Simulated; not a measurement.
# H2S, PBE: a self-consistent calculation at fixed positions

Program: an electronic-structure code (development build), plane waves with its own PAW datasets. The cell is strained, with displaced atoms. It was generated, and needn't be a real material.

## Input

Lengths are in Å, energies in eV and positions fractional. Keys for the starting density, mixing and convergence are left out.

```yaml
crystal:
  lattice:
    - [0.009971, 2.813296, 2.859757]
    - [2.840253, 0.004518, 2.86521]
    - [2.857951, 2.836447, -0.01318]
  atoms:
    - { symbol: H, position: [0.258383, 0.270269, 0.199629] }
    - { symbol: H, position: [0.757479, 0.737213, 0.725288] }
    - { symbol: S, position: [0.979515, 0.146422, 0.840044] }
kpoints:
  mp_grid: { grid: [6, 6, 5], shift: [0.5, 0.0, 0.0] }
magnetization:
  spin_polarized: false
scf:
  occupations: { method: fermi_dirac, width: 0.1031 }
  lower_state_search: "off"
hamiltonian:
  pseudopotentials: { kind: paw }
  xc: pbe
basis:
  ecutwfc: 420
```

## Result

- Free energy: -930.6925 eV per cell, -310.2308 eV per atom (its zero depends on the PAW datasets)
- Energy extrapolated to zero smearing: -930.6915 eV per cell
- Valence electrons: 8
- k-points at the start of the run: 90
- Spin: not polarised

Electrons near each atom are the smooth valence density's integral over a sphere (radii in Å: H 0.66, S 1.32). The spheres may overlap, only waves up to 11 Å⁻¹ are summed, and the values aren't ionic charges.

| Atom | Electrons |
|---|---|
| H 1 | 0.40 |
| H 2 | 0.43 |
| S 3 | 4.89 |

Long-wave Fourier components of the smooth valence density, as the integral over the cell of the density times exp(-iG·r), in electrons:

| h k l | d, Å | Re | Im |
|---|---|---|---|
| 0 0 1 | 3.306 | 1.64 | 2.51 |
| 1 1 1 | 3.286 | 2.85 | 0.61 |
| 0 1 0 | 3.279 | 1.62 | -2.35 |
| 1 0 0 | 3.270 | 2.84 | 0.37 |
| 1 1 0 | 2.869 | 0.58 | -1.64 |
| 0 1 1 | 2.844 | 1.34 | -0.04 |
| 1 0 1 | 2.822 | -0.10 | 1.87 |
| 1 0 -1 | 2.022 | 1.13 | -0.74 |
| 0 1 -1 | 2.019 | 0.34 | -0.86 |
| 1 2 1 | 2.017 | 1.23 | -0.36 |
| 1 1 2 | 2.013 | 0.87 | 0.92 |
| 2 1 1 | 2.006 | 1.25 | 0.29 |
| 1 -1 0 | 1.994 | 1.00 | 0.57 |
| 1 1 -1 | 1.732 | -0.12 | -0.28 |

This state isn't known to be the ground state.
